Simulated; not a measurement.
# Yb4Mn4Si4, r2SCAN: a self-consistent calculation at fixed positions

Program: an electronic-structure code (development build), plane waves with its own PAW datasets. The cell is strained, with displaced atoms. It was generated, and needn't be a real material.

## Input

Lengths are in Å, energies in eV and positions fractional. Keys for the starting density, mixing and convergence are left out.

```yaml
crystal:
  lattice:
    - [6.829902, 0.034525, -0.020721]
    - [0.02007, 4.123292, 0.023982]
    - [-0.023785, 0.047357, 8.016136]
  atoms:
    - { symbol: Yb, position: [0.02714, 0.250763, 0.677187] }
    - { symbol: Yb, position: [0.487606, 0.727661, 0.170567] }
    - { symbol: Yb, position: [0.511037, 0.226627, 0.820773] }
    - { symbol: Yb, position: [0.98689, 0.761792, 0.325953] }
    - { symbol: Mn, position: [0.145389, 0.261704, 0.055715] }
    - { symbol: Mn, position: [0.328643, 0.76796, 0.570101] }
    - { symbol: Mn, position: [0.6338, 0.240378, 0.427559] }
    - { symbol: Mn, position: [0.867059, 0.773565, 0.955827] }
    - { symbol: Si, position: [0.266885, 0.231092, 0.38634] }
    - { symbol: Si, position: [0.230313, 0.729683, 0.887426] }
    - { symbol: Si, position: [0.788212, 0.286043, 0.116819] }
    - { symbol: Si, position: [0.737417, 0.791768, 0.617194] }
kpoints:
  mp_grid: { grid: [3, 5, 3], shift: [0.5, 0.0, 0.5] }
magnetization:
  spin_polarized: false
scf:
  occupations: { method: fermi_dirac, width: 0.0652 }
  lower_state_search: standard
hamiltonian:
  pseudopotentials: { kind: paw }
  xc: r2scan
basis:
  ecutwfc: 500
```

## Result

- Free energy: -73394.4492 eV per cell, -6116.2041 eV per atom (its zero depends on the PAW datasets)
- Energy extrapolated to zero smearing: -73394.2530 eV per cell
- Valence electrons: 172
- k-points at the start of the run: 23
- Spin: not polarised

Electrons near each atom are the smooth valence density's integral over a sphere (radii in Å: Yb 1.40, Mn 1.40, Si 1.40). The spheres may overlap, only waves up to 11 Å⁻¹ are summed, and the values aren't ionic charges.

| Atom | Electrons |
|---|---|
| Yb 1 | 22.11 |
| Yb 2 | 22.08 |
| Yb 3 | 22.07 |
| Yb 4 | 22.11 |
| Mn 5 | 14.45 |
| Mn 6 | 14.38 |
| Mn 7 | 14.33 |
| Mn 8 | 14.42 |
| Si 9 | 3.46 |
| Si 10 | 3.52 |
| Si 11 | 3.49 |
| Si 12 | 3.31 |

Long-wave Fourier components of the smooth valence density, as its integral over the cell times exp(-iG·r), in electrons:

| h k l | d, Å | Re | Im |
|---|---|---|---|
| 0 0 1 | 8.016 | 1.59 | -0.42 |
| 1 0 0 | 6.830 | 2.27 | -4.75 |
| 1 0 -1 | 5.214 | -11.6 | 1.71 |
| 1 0 1 | 5.183 | -1.70 | 1.98 |
| 0 1 0 | 4.123 | 4.57 | -0.20 |
| 0 0 2 | 4.008 | -9.00 | -2.01 |
| 0 1 1 | 3.684 | 40.3 | 5.58 |
| 0 1 -1 | 3.649 | -45.6 | -3.86 |
| 1 1 0 | 3.545 | -0.35 | 4.77 |
| 1 -1 0 | 3.514 | 1.33 | -0.99 |
| 1 0 -2 | 3.466 | 27.6 | 0.75 |
| 1 0 2 | 3.447 | -20.4 | -0.92 |
| 2 0 0 | 3.415 | 51.6 | -3.78 |
| 1 1 1 | 3.251 | -22.7 | -5.67 |

This state isn't known to be the ground state.
